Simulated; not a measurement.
# Re4V2, r2SCAN: a self-consistent calculation at fixed positions

Program: an electronic-structure code (development build), plane waves with its own PAW datasets. The cell is a known structure type with other elements put in, at an estimated volume. It was generated, and needn't be a real material.

## Input

Lengths are in Å, energies in eV and positions fractional. Keys for the starting density, mixing and convergence are left out.

```yaml
crystal:
  lattice:
    - [-4.406639, 0.0, 0.0]
    - [0.0, 0.0, 4.525178]
    - [0.0, 3.989871, 2.262589]
  atoms:
    - { symbol: Re, position: [0.5, 0.83, 0.34] }
    - { symbol: Re, position: [0.5, 0.17, 0.66] }
    - { symbol: Re, position: [0.0, 0.39, 0.34] }
    - { symbol: Re, position: [0.0, 0.73, 0.66] }
    - { symbol: V, position: [0.0, 0.06, 0.0] }
    - { symbol: V, position: [0.5, 0.5, 0.0] }
kpoints:
  mp_grid: { grid: [4, 5, 5], shift: [0.5, 0.0, 0.0] }
magnetization:
  spin_polarized: false
scf:
  occupations: { method: fermi_dirac }
  lower_state_search: "off"
hamiltonian:
  pseudopotentials: { kind: paw }
  xc: r2scan
basis:
  ecutwfc: 500
```

## Result

- Free energy: -49356.6724 eV per cell, -8226.1121 eV per atom (its zero depends on the PAW datasets)
- Energy extrapolated to zero smearing: -49356.5745 eV per cell
- Valence electrons: 86
- k-points at the start of the run: 18
- Spin: not polarised

Electrons near each atom are the smooth valence density's integral over a sphere (radii in Å: Re 1.40, V 1.40). The spheres may overlap, only waves up to 11 Å⁻¹ are summed, and the values aren't ionic charges.

| Atom | Electrons |
|---|---|
| Re 1 | 14.23 |
| Re 2 | 14.23 |
| Re 3 | 14.23 |
| Re 4 | 14.23 |
| V 5 | 12.93 |
| V 6 | 12.93 |

Long-wave Fourier components of the smooth valence density, as its integral over the cell times exp(-iG·r), in electrons:

| h k l | d, Å | Re | Im |
|---|---|---|---|
| 0 0 1 | 3.990 | -2.66 | 0.00 |
| 0 1 0 | 3.936 | 0.01 | 0.06 |
| 0 1 1 | 3.936 | 0.01 | 0.06 |
| 1 1 0 | 2.936 | 0.88 | -0.17 |
| 1 1 1 | 2.936 | 0.88 | -0.17 |
| 1 -1 0 | 2.936 | 0.88 | 0.17 |
| 1 -1 -1 | 2.936 | 0.88 | 0.17 |
| 0 1 2 | 2.293 | -1.26 | -6.63 |
| 0 1 -1 | 2.293 | -1.26 | -6.63 |
| 0 2 1 | 2.263 | 30.9 | -12.2 |
| 2 0 0 | 2.203 | 34.3 | 0.00 |
| 1 1 2 | 2.034 | 29.0 | -5.53 |
| 1 1 -1 | 2.034 | 29.0 | -5.53 |
| 1 -1 1 | 2.034 | 29.0 | 5.53 |

This state isn't known to be the ground state.
